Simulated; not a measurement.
# TlS2Cr, r2SCAN0: a self-consistent calculation at fixed positions

Program: an electronic-structure code (development build), plane waves with its own PAW datasets. The cell matches entry 1530653 of the Crystallography Open Database, at 1.028 times its volume per atom.

## Input

Lengths are in Å, energies in eV and positions fractional. Keys for the starting density, mixing and convergence are left out.

```yaml
crystal:
  lattice:
    - [3.570325, 0.0, 0.0]
    - [-1.785162, 3.091994, 0.0]
    - [-1.785162, 1.030661, 7.373427]
  atoms:
    - { symbol: Tl, position: [0.1667, 0.8333, 0.5001] }
    - { symbol: S, position: [0.39, 0.61, 0.17] }
    - { symbol: Cr, position: [0.0, 0.0, 0.0], spin: 3.0 }
    - { symbol: S, position: [0.61, 0.39, 0.83] }
kpoints:
  mp_grid: { grid: [4, 4, 1], shift: [0, 0, 0] }
magnetization:
  spin_polarized: true
scf:
  occupations: { method: gaussian, width: 0.0968 }
hamiltonian:
  pseudopotentials: { kind: paw }
  xc: r2scan0
basis:
  ecutwfc: 500
```

## Result

The hybrid ran on the mesh above. Its free energy and density were then corrected to a 6×6×3 mesh, by adding the change that an r2SCAN run showed between the two meshes.

- Free energy: -16651.7976 eV per cell, -4162.9494 eV per atom (its zero depends on the PAW datasets)
- Valence electrons: 39
- k-points at the start of the run: 7
- Spin: collinear
- Total spin moment of the cell: about 3.0 μB

Electrons near each atom are the smooth valence density's integral over a sphere (radii in Å: Tl 1.40, S 1.32, Cr 1.40). The spheres may overlap, only waves up to 11 Å⁻¹ are summed, and the values aren't ionic charges. The spin moments are the program's own, from other spheres that don't overlap.

| Atom | Electrons | Spin moment, μB |
|---|---|---|
| Tl 1 | 11.17 | 0.00 |
| S 2 | 5.47 | -0.08 |
| Cr 3 | 13.33 | 2.88 |
| S 4 | 5.47 | -0.08 |

Long-wave Fourier components of the smooth valence density, as the integral over the cell of the density times exp(-iG·r), in electrons:

| h k l | d, Å | Re | Im |
|---|---|---|---|
| 0 0 1 | 7.373 | 6.55 | 0.01 |
| 0 0 2 | 3.687 | 14.9 | -0.01 |
| 1 0 0 | 3.062 | 8.68 | -6.15 |
| 1 -1 -1 | 3.062 | 8.68 | 6.15 |
| 0 1 0 | 3.062 | 8.68 | 6.15 |
| 1 0 -1 | 2.978 | 6.82 | 5.98 |
| 1 -1 0 | 2.978 | 6.83 | -5.98 |
| 0 1 1 | 2.978 | 6.82 | -5.98 |
| 1 0 1 | 2.699 | 1.55 | 5.36 |
| 0 1 -1 | 2.699 | 1.55 | -5.36 |
| 1 -1 -2 | 2.699 | 1.55 | -5.36 |
| 0 1 2 | 2.534 | 14.6 | 4.93 |
| 1 0 -2 | 2.534 | 14.6 | -4.93 |
| 1 -1 1 | 2.534 | 14.6 | 4.94 |

This state isn't known to be the ground state. The atoms' spin moments are those before the correction to the finer mesh. A hybrid can settle in a wrong state on a partly filled d or f shell, so these values are doubtful.
